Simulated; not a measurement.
# O8CsSrFe4, PBE: a self-consistent calculation at fixed positions

Program: an electronic-structure code (development build), plane waves with its own PAW datasets. The cell is a known structure type with other elements put in, at an estimated volume. It was generated, and needn't be a real material.

## Input

Lengths are in Å, energies in eV and positions fractional. Keys for the starting density, mixing and convergence are left out.

```yaml
crystal:
  lattice:
    - [5.473177, 0.0, 0.0]
    - [-2.736588, 4.739911, 0.0]
    - [0.0, 0.0, 8.158242]
  atoms:
    - { symbol: O, position: [0.3333, 0.6667, 0.0] }
    - { symbol: O, position: [0.6667, 0.3333, 0.0] }
    - { symbol: Cs, position: [0.0, 0.0, 0.0] }
    - { symbol: O, position: [0.346, 0.0, 0.297] }
    - { symbol: O, position: [0.0, 0.346, 0.297] }
    - { symbol: O, position: [0.654, 0.654, 0.297] }
    - { symbol: O, position: [0.0, 0.654, 0.703] }
    - { symbol: O, position: [0.654, 0.0, 0.703] }
    - { symbol: O, position: [0.346, 0.346, 0.703] }
    - { symbol: Sr, position: [0.0, 0.0, 0.5] }
    - { symbol: Fe, position: [0.3333, 0.6667, 0.224] }
    - { symbol: Fe, position: [0.3333, 0.6667, 0.776] }
    - { symbol: Fe, position: [0.6667, 0.3333, 0.776] }
    - { symbol: Fe, position: [0.6667, 0.3333, 0.224] }
kpoints:
  mp_grid: { grid: [4, 4, 3], shift: [0.0, 0.0, 0.0] }
magnetization:
  spin_polarized: false
scf:
  occupations: { method: fermi_dirac, width: 0.0193 }
  lower_state_search: "off"
hamiltonian:
  pseudopotentials: { kind: paw }
  xc: pbe
basis:
  ecutwfc: 420
```

## Result

- Free energy: -31675.0243 eV per cell, -2262.5017 eV per atom (its zero depends on the PAW datasets)
- Energy extrapolated to zero smearing: -31675.0104 eV per cell
- Valence electrons: 131
- k-points at the start of the run: 17
- Spin: not polarised

Electrons near each atom are the smooth valence density's integral over a sphere (radii in Å: O 0.95, Cs 1.40, Sr 1.40, Fe 1.40). The spheres may overlap, only waves up to 11 Å⁻¹ are summed, and the values aren't ionic charges.

| Atom | Electrons |
|---|---|
| O 1 | 5.62 |
| O 2 | 5.62 |
| Cs 3 | 6.77 |
| O 4 | 5.61 |
| O 5 | 5.61 |
| O 6 | 5.61 |
| O 7 | 5.61 |
| O 8 | 5.61 |
| O 9 | 5.61 |
| Sr 10 | 8.06 |
| Fe 11 | 16.47 |
| Fe 12 | 16.47 |
| Fe 13 | 16.47 |
| Fe 14 | 16.47 |

Long-wave Fourier components of the smooth valence density, as its integral over the cell times exp(-iG·r), in electrons:

| h k l | d, Å | Re | Im |
|---|---|---|---|
| 0 0 1 | 8.158 | 10.2 | 0.00 |
| 0 1 0 | 4.740 | -21.4 | 0.00 |
| 1 0 0 | 4.740 | -21.4 | 0.00 |
| 1 -1 0 | 4.740 | -21.5 | 0.00 |
| 0 1 1 | 4.098 | -10.4 | 0.00 |
| 0 1 -1 | 4.098 | -10.4 | 0.00 |
| 1 0 1 | 4.098 | -10.4 | 0.00 |
| 1 0 -1 | 4.098 | -10.4 | 0.00 |
| 1 -1 1 | 4.098 | -10.4 | 0.00 |
| 1 -1 -1 | 4.098 | -10.4 | 0.00 |
| 0 0 2 | 4.079 | -53.4 | 0.00 |
| 0 1 2 | 3.092 | 26.2 | 0.00 |
| 0 1 -2 | 3.092 | 26.2 | 0.00 |
| 1 0 2 | 3.092 | 26.2 | 0.00 |

This state isn't known to be the ground state.
